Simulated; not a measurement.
# ThIn3, a composed functional: a self-consistent calculation at fixed positions

Program: an electronic-structure code (development build), plane waves with its own PAW datasets. The cell matches entry 1539567 of the Crystallography Open Database, at 0.976 times its volume per atom.

## Input

Lengths are in Å, energies in eV and positions fractional. Keys for the starting density, mixing and convergence are left out.

```yaml
crystal:
  lattice:
    - [4.91941575, 0.0, 0.0]
    - [0.0, 4.91941575, 0.0]
    - [0.0, 0.0, 4.91941575]
  atoms:
    - { symbol: Th, position: [0.0, 0.0, 0.0] }
    - { symbol: In, position: [0.0, 0.5, 0.5] }
    - { symbol: In, position: [0.5, 0.0, 0.5] }
    - { symbol: In, position: [0.5, 0.5, 0.0] }
kpoints:
  mp_grid: { grid: [4, 4, 4], shift: [0.5, 0.5, 0.5] }
magnetization:
  spin_polarized: false
scf:
  occupations: { method: fermi_dirac }
  lower_state_search: "off"
hamiltonian:
  pseudopotentials: { kind: paw }
  xc: { exchange: { pbe: 0.32, slater: 0.68 }, correlation: lda }
basis:
  ecutwfc: 420
```

## Result

- Free energy: -29583.0089 eV per cell, -7395.7522 eV per atom (its zero depends on the PAW datasets)
- Energy extrapolated to zero smearing: -29582.9758 eV per cell
- Valence electrons: 51
- k-points at the start of the run: 4
- Spin: not polarised

Electrons near each atom are the smooth valence density's integral over a sphere (radii in Å: Th 1.40, In 1.40). The spheres may overlap, only waves up to 11 Å⁻¹ are summed, and the values aren't ionic charges.

| Atom | Electrons |
|---|---|
| Th 1 | 8.45 |
| In 2 | 11.44 |
| In 3 | 11.44 |
| In 4 | 11.44 |

Long-wave Fourier components of the smooth valence density, as its integral over the cell times exp(-iG·r), in electrons:

| h k l | d, Å | Re | Im |
|---|---|---|---|
| 0 0 1 | 4.919 | -2.81 | 0.00 |
| 0 1 0 | 4.919 | -2.81 | 0.00 |
| 1 0 0 | 4.919 | -2.81 | 0.00 |
| 0 1 1 | 3.479 | -3.70 | 0.00 |
| 0 1 -1 | 3.479 | -3.70 | 0.00 |
| 1 0 1 | 3.479 | -3.70 | 0.00 |
| 1 0 -1 | 3.479 | -3.70 | 0.00 |
| 1 1 0 | 3.479 | -3.70 | 0.00 |
| 1 -1 0 | 3.479 | -3.70 | 0.00 |
| 1 1 1 | 2.840 | 24.8 | 0.00 |
| 1 1 -1 | 2.840 | 24.8 | 0.00 |
| 1 -1 1 | 2.840 | 24.8 | 0.00 |
| 1 -1 -1 | 2.840 | 24.8 | 0.00 |
| 0 0 2 | 2.460 | 20.8 | 0.00 |

This state isn't known to be the ground state.
